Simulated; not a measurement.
# MoLuBa2O6, PBE +U: a self-consistent calculation at fixed positions

Program: an electronic-structure code (development build), plane waves with its own PAW datasets. The cell is a known structure type with other elements put in, at an estimated volume. It was generated, and needn't be a real material.

## Input

Lengths are in Å, energies in eV and positions fractional. Keys for the starting density, mixing and convergence are left out.

```yaml
crystal:
  lattice:
    - [0.0, 4.19281428, 4.19281428]
    - [4.19281428, 0.0, 4.19281428]
    - [4.19281428, 4.19281428, 0.0]
  atoms:
    - { symbol: Mo, position: [0.0, 0.0, 0.0], spin: 1.0 }
    - { symbol: Lu, position: [0.5, 0.5, 0.5] }
    - { symbol: Ba, position: [0.25, 0.25, 0.25] }
    - { symbol: Ba, position: [0.75, 0.75, 0.75] }
    - { symbol: O, position: [0.762353619, 0.237646381, 0.237646381] }
    - { symbol: O, position: [0.237646381, 0.762353619, 0.762353619] }
    - { symbol: O, position: [0.237646381, 0.762353619, 0.237646381] }
    - { symbol: O, position: [0.762353619, 0.237646381, 0.762353619] }
    - { symbol: O, position: [0.237646381, 0.237646381, 0.762353619] }
    - { symbol: O, position: [0.762353619, 0.762353619, 0.237646381] }
kpoints:
  mp_grid: { grid: [4, 4, 4], shift: [0.0, 0.0, 0.0] }
magnetization:
  spin_polarized: true
scf:
  occupations: { method: fermi_dirac, width: 0.0173 }
hamiltonian:
  pseudopotentials: { kind: paw }
  xc: pbe
  hubbard:
    projectors: all-electron-ortho-atomic
    sites: [{ species: Mo, l: d, u_eff: 1.84 }]
basis:
  ecutwfc: 420
```

## Result

- Free energy: -35003.2370 eV per cell, -3500.3237 eV per atom (its zero depends on the PAW datasets)
- Energy extrapolated to zero smearing: -35003.2363 eV per cell
- Valence electrons: 95
- k-points at the start of the run: 36 (the crystal's symmetry wasn't imposed)
- Spin: collinear
- Total spin moment of the cell: about 1.0 μB

Electrons near each atom are the smooth valence density's integral over a sphere (radii in Å: Mo 1.40, Lu 1.40, Ba 1.40, O 0.95). The spheres may overlap, only waves up to 11 Å⁻¹ are summed, and the values aren't ionic charges. The spin moments are the program's own, from other spheres that don't overlap.

| Atom | Electrons | Spin moment, μB |
|---|---|---|
| Mo 1 | 13.21 | 0.55 |
| Lu 2 | 23.24 | 0.01 |
| Ba 3 | 7.36 | 0.01 |
| Ba 4 | 7.36 | 0.01 |
| O 5 | 5.70 | 0.00 |
| O 6 | 5.70 | 0.00 |
| O 7 | 5.70 | 0.00 |
| O 8 | 5.70 | 0.00 |
| O 9 | 5.70 | 0.00 |
| O 10 | 5.70 | 0.00 |

Eigenvalues of the Hubbard occupation matrices (spin up; spin down):

- Mo 1 4d: 0.39 0.40 0.42 0.42 0.88; 0.27 0.31 0.31 0.38 0.38

Long-wave Fourier components of the smooth valence density, as its integral over the cell times exp(-iG·r), in electrons:

| h k l | d, Å | Re | Im |
|---|---|---|---|
| 0 0 1 | 4.841 | -7.91 | 0.00 |
| 0 1 0 | 4.841 | -7.93 | 0.00 |
| 1 0 0 | 4.841 | -7.91 | 0.00 |
| 1 1 1 | 4.841 | -7.91 | 0.00 |
| 0 1 1 | 4.193 | 29.6 | 0.00 |
| 1 0 1 | 4.193 | 29.6 | 0.00 |
| 1 1 0 | 4.193 | 29.6 | 0.00 |
| 0 1 -1 | 2.965 | 22.4 | 0.00 |
| 1 0 -1 | 2.965 | 22.5 | 0.00 |
| 1 1 2 | 2.965 | 22.5 | 0.00 |
| 1 2 1 | 2.965 | 22.4 | 0.00 |
| 1 -1 0 | 2.965 | 22.4 | 0.00 |
| 2 1 1 | 2.965 | 22.5 | 0.00 |
| 0 1 2 | 2.528 | -9.82 | 0.00 |

This state isn't known to be the ground state.
